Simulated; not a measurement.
# Ta2H12Ag2P4, PBEsol: a self-consistent calculation at fixed positions

Program: an electronic-structure code (development build), plane waves with its own PAW datasets. The cell is disordered. It was generated, and needn't be a real material.

## Input

Lengths are in Å, energies in eV and positions fractional. Keys for the starting density, mixing and convergence are left out.

```yaml
crystal:
  lattice:
    - [5.849137, 0.146735, -0.600252]
    - [-0.255441, 5.885276, 0.18069]
    - [0.548689, -0.100846, 7.41996]
  atoms:
    - { symbol: Ta, position: [0.89578, 0.455333, 0.605279] }
    - { symbol: Ta, position: [0.356125, 0.070409, 0.616835] }
    - { symbol: H, position: [0.12613, 0.758775, 0.768322] }
    - { symbol: H, position: [0.574014, 0.196573, 0.993323] }
    - { symbol: H, position: [0.390993, 0.067143, 0.095456] }
    - { symbol: H, position: [0.997385, 0.454578, 0.277453] }
    - { symbol: Ag, position: [0.441388, 0.549547, 0.856534] }
    - { symbol: Ag, position: [0.95279, 0.142802, 0.087405] }
    - { symbol: H, position: [0.185552, 0.930051, 0.907097] }
    - { symbol: H, position: [0.428379, 0.642113, 0.159617] }
    - { symbol: H, position: [0.447421, 0.934078, 0.934592] }
    - { symbol: H, position: [0.041441, 0.164817, 0.393617] }
    - { symbol: P, position: [0.154153, 0.765993, 0.313887] }
    - { symbol: P, position: [0.966633, 0.645839, 0.003016] }
    - { symbol: P, position: [0.737906, 0.879489, 0.387279] }
    - { symbol: P, position: [0.845348, 0.952842, 0.736235] }
    - { symbol: H, position: [0.229888, 0.434397, 0.104633] }
    - { symbol: H, position: [0.296034, 0.82477, 0.068346] }
    - { symbol: H, position: [0.313687, 0.46009, 0.293887] }
    - { symbol: H, position: [0.477234, 0.643046, 0.355909] }
kpoints:
  mp_grid: { grid: [3, 3, 3], shift: [0.0, 0.5, 0.0] }
magnetization:
  spin_polarized: false
scf:
  occupations: { method: fermi_dirac, width: 0.0336 }
  lower_state_search: "off"
hamiltonian:
  pseudopotentials: { kind: paw }
  xc: pbesol
basis:
  ecutwfc: 420
```

## Result

- Free energy: -37783.0500 eV per cell, -1889.1525 eV per atom (its zero depends on the PAW datasets)
- Energy extrapolated to zero smearing: -37783.0330 eV per cell
- Valence electrons: 96
- k-points at the start of the run: 14
- Spin: not polarised

Electrons near each atom are the smooth valence density's integral over a sphere (radii in Å: Ta 1.40, H 0.66, Ag 1.40, P 1.39). The spheres may overlap, only waves up to 11 Å⁻¹ are summed, and the values aren't ionic charges.

| Atom | Electrons |
|---|---|
| Ta 1 | 10.56 |
| Ta 2 | 10.58 |
| H 3 | 0.53 |
| H 4 | 0.48 |
| H 5 | 0.48 |
| H 6 | 0.50 |
| Ag 7 | 17.84 |
| Ag 8 | 17.86 |
| H 9 | 0.52 |
| H 10 | 0.50 |
| H 11 | 0.49 |
| H 12 | 0.50 |
| P 13 | 4.20 |
| P 14 | 4.11 |
| P 15 | 4.08 |
| P 16 | 4.12 |
| H 17 | 0.52 |
| H 18 | 0.53 |
| H 19 | 0.50 |
| H 20 | 0.50 |

Long-wave Fourier components of the smooth valence density, as its integral over the cell times exp(-iG·r), in electrons:

| h k l | d, Å | Re | Im |
|---|---|---|---|
| 0 0 1 | 7.437 | 11.3 | 13.2 |
| 0 1 0 | 5.892 | -1.75 | -4.06 |
| 1 0 0 | 5.878 | 8.13 | -3.51 |
| 1 0 -1 | 4.677 | -1.87 | 15.9 |
| 0 1 1 | 4.648 | -5.76 | -15.2 |
| 0 1 -1 | 4.589 | 1.32 | 10.4 |
| 1 0 1 | 4.549 | 6.37 | -18.9 |
| 1 -1 0 | 4.205 | 6.15 | 12.5 |
| 1 1 0 | 4.118 | 14.6 | -11.5 |
| 0 0 2 | 3.719 | 4.77 | -9.89 |
| 1 -1 -1 | 3.708 | 6.34 | 17.9 |
| 1 1 -1 | 3.619 | 25.3 | 3.14 |
| 1 -1 1 | 3.615 | 21.9 | 21.7 |
| 1 1 1 | 3.587 | 26.3 | -0.71 |

This state isn't known to be the ground state.
